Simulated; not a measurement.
# I2N2Ca4, PBE: a self-consistent calculation at fixed positions

Program: an electronic-structure code (development build), plane waves with its own PAW datasets. The cell is disordered. It was generated, and needn't be a real material.

## Input

Lengths are in Å, energies in eV and positions fractional. Keys for the starting density, mixing and convergence are left out.

```yaml
crystal:
  lattice:
    - [6.48279, -0.982795, -0.996367]
    - [-0.483884, 6.552953, -1.009505]
    - [0.211756, 0.622263, 6.501767]
  atoms:
    - { symbol: I, position: [0.219409, 0.60966, 0.383213] }
    - { symbol: I, position: [0.643369, 0.475845, 0.55785] }
    - { symbol: "N", position: [0.449065, 0.895235, 0.733484] }
    - { symbol: "N", position: [0.690973, 0.800595, 0.265853] }
    - { symbol: Ca, position: [0.894212, 0.012827, 0.679207] }
    - { symbol: Ca, position: [0.26566, 0.494743, 0.879685] }
    - { symbol: Ca, position: [0.163946, 0.07589, 0.21974] }
    - { symbol: Ca, position: [0.765226, 0.375754, 0.071193] }
kpoints:
  mp_grid: { grid: [3, 3, 3], shift: [0.0, 0.5, 0.0] }
magnetization:
  spin_polarized: false
scf:
  occupations: { method: fermi_dirac }
  lower_state_search: "off"
hamiltonian:
  pseudopotentials: { kind: paw }
  xc: pbe
basis:
  ecutwfc: 420
```

## Result

- Free energy: -23056.4470 eV per cell, -2882.0559 eV per atom (its zero depends on the PAW datasets)
- Energy extrapolated to zero smearing: -23056.3181 eV per cell
- Valence electrons: 84
- k-points at the start of the run: 14
- Spin: not polarised

Electrons near each atom are the smooth valence density's integral over a sphere (radii in Å: I 1.40, N 1.02, Ca 1.40). The spheres may overlap, only waves up to 11 Å⁻¹ are summed, and the values aren't ionic charges.

| Atom | Electrons |
|---|---|
| I 1 | 15.06 |
| I 2 | 15.05 |
| N 3 | 4.24 |
| N 4 | 4.24 |
| Ca 5 | 8.26 |
| Ca 6 | 8.30 |
| Ca 7 | 8.27 |
| Ca 8 | 8.29 |

Long-wave Fourier components of the smooth valence density, as the integral over the cell of the density times exp(-iG·r), in electrons:

| h k l | d, Å | Re | Im |
|---|---|---|---|
| 0 1 0 | 6.496 | -19.5 | 4.02 |
| 0 0 1 | 6.453 | -14.4 | -3.19 |
| 1 0 0 | 6.435 | -1.84 | -1.92 |
| 1 -1 0 | 5.125 | 2.56 | 5.23 |
| 1 0 -1 | 4.932 | 14.3 | 4.52 |
| 0 1 -1 | 4.793 | 4.49 | -12.4 |
| 0 1 1 | 4.390 | 10.7 | -8.34 |
| 1 0 1 | 4.255 | -3.93 | -8.64 |
| 1 1 0 | 4.166 | 19.6 | -2.86 |
| 1 -1 -1 | 4.110 | 0.13 | -0.81 |
| 1 -1 1 | 3.924 | -7.00 | 5.57 |
| 1 1 -1 | 3.769 | -7.08 | -6.85 |
| 1 1 1 | 3.281 | -12.0 | 1.15 |
| 0 2 0 | 3.248 | 25.6 | -1.15 |

This state isn't known to be the ground state.
